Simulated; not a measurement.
# Sm3Pd3Tl3, PBE: a self-consistent calculation at fixed positions

Program: an electronic-structure code (development build), plane waves with its own PAW datasets. The cell is strained, with displaced atoms. It was generated, and needn't be a real material.

## Input

Lengths are in Å, energies in eV and positions fractional. Keys for the starting density, mixing and convergence are left out.

```yaml
crystal:
  lattice:
    - [7.806997, 0.121318, 0.041171]
    - [-3.798434, 6.505416, 0.012249]
    - [0.020313, 0.018706, 3.91952]
  atoms:
    - { symbol: Sm, position: [0.581669, 0.02814, 0.502689] }
    - { symbol: Sm, position: [0.416501, 0.405828, 0.514464] }
    - { symbol: Sm, position: [0.998776, 0.576945, 0.498594] }
    - { symbol: Pd, position: [0.008507, 0.969729, 0.504961] }
    - { symbol: Tl, position: [0.271263, 0.003351, 0.938432] }
    - { symbol: Tl, position: [0.763424, 0.739786, 0.998272] }
    - { symbol: Tl, position: [0.972154, 0.262822, 0.02162] }
    - { symbol: Pd, position: [0.335258, 0.657407, 0.000553] }
    - { symbol: Pd, position: [0.678733, 0.326176, 0.971775] }
kpoints:
  mp_grid: { grid: [3, 3, 5], shift: [0.5, 0.5, 0.0] }
magnetization:
  spin_polarized: false
scf:
  occupations: { method: fermi_dirac }
  lower_state_search: "off"
hamiltonian:
  pseudopotentials: { kind: paw }
  xc: pbe
basis:
  ecutwfc: 420
```

## Result

- Free energy: -79975.3400 eV per cell, -8886.1489 eV per atom (its zero depends on the PAW datasets)
- Energy extrapolated to zero smearing: -79974.1602 eV per cell
- Valence electrons: 141
- k-points at the start of the run: 23
- Spin: not polarised

Electrons near each atom are the smooth valence density's integral over a sphere (radii in Å: Sm 1.40, Pd 1.40, Tl 1.40). The spheres may overlap, only waves up to 11 Å⁻¹ are summed, and the values aren't ionic charges.

| Atom | Electrons |
|---|---|
| Sm 1 | 13.81 |
| Sm 2 | 13.71 |
| Sm 3 | 13.80 |
| Pd 4 | 17.39 |
| Tl 5 | 11.54 |
| Tl 6 | 11.45 |
| Tl 7 | 11.49 |
| Pd 8 | 17.29 |
| Pd 9 | 17.53 |

Long-wave Fourier components of the smooth valence density, as its integral over the cell times exp(-iG·r), in electrons:

| h k l | d, Å | Re | Im |
|---|---|---|---|
| 1 0 0 | 6.803 | 1.30 | 1.79 |
| 1 -1 0 | 6.617 | -5.50 | -7.14 |
| 0 1 0 | 6.563 | -0.89 | -1.66 |
| 0 0 1 | 3.919 | 6.96 | 6.14 |
| 2 -1 0 | 3.902 | 18.5 | -7.20 |
| 1 1 0 | 3.869 | 18.8 | 6.28 |
| 1 -2 0 | 3.766 | 15.8 | -12.7 |
| 1 0 1 | 3.417 | -9.02 | -0.02 |
| 2 0 0 | 3.401 | 10.2 | 6.21 |
| 0 1 1 | 3.379 | -10.7 | 1.54 |
| 1 -1 1 | 3.378 | -6.62 | 5.58 |
| 1 0 -1 | 3.376 | -11.7 | 5.93 |
| 1 -1 -1 | 3.366 | -18.3 | 5.84 |
| 0 1 -1 | 3.351 | -13.6 | -2.27 |

This state isn't known to be the ground state.
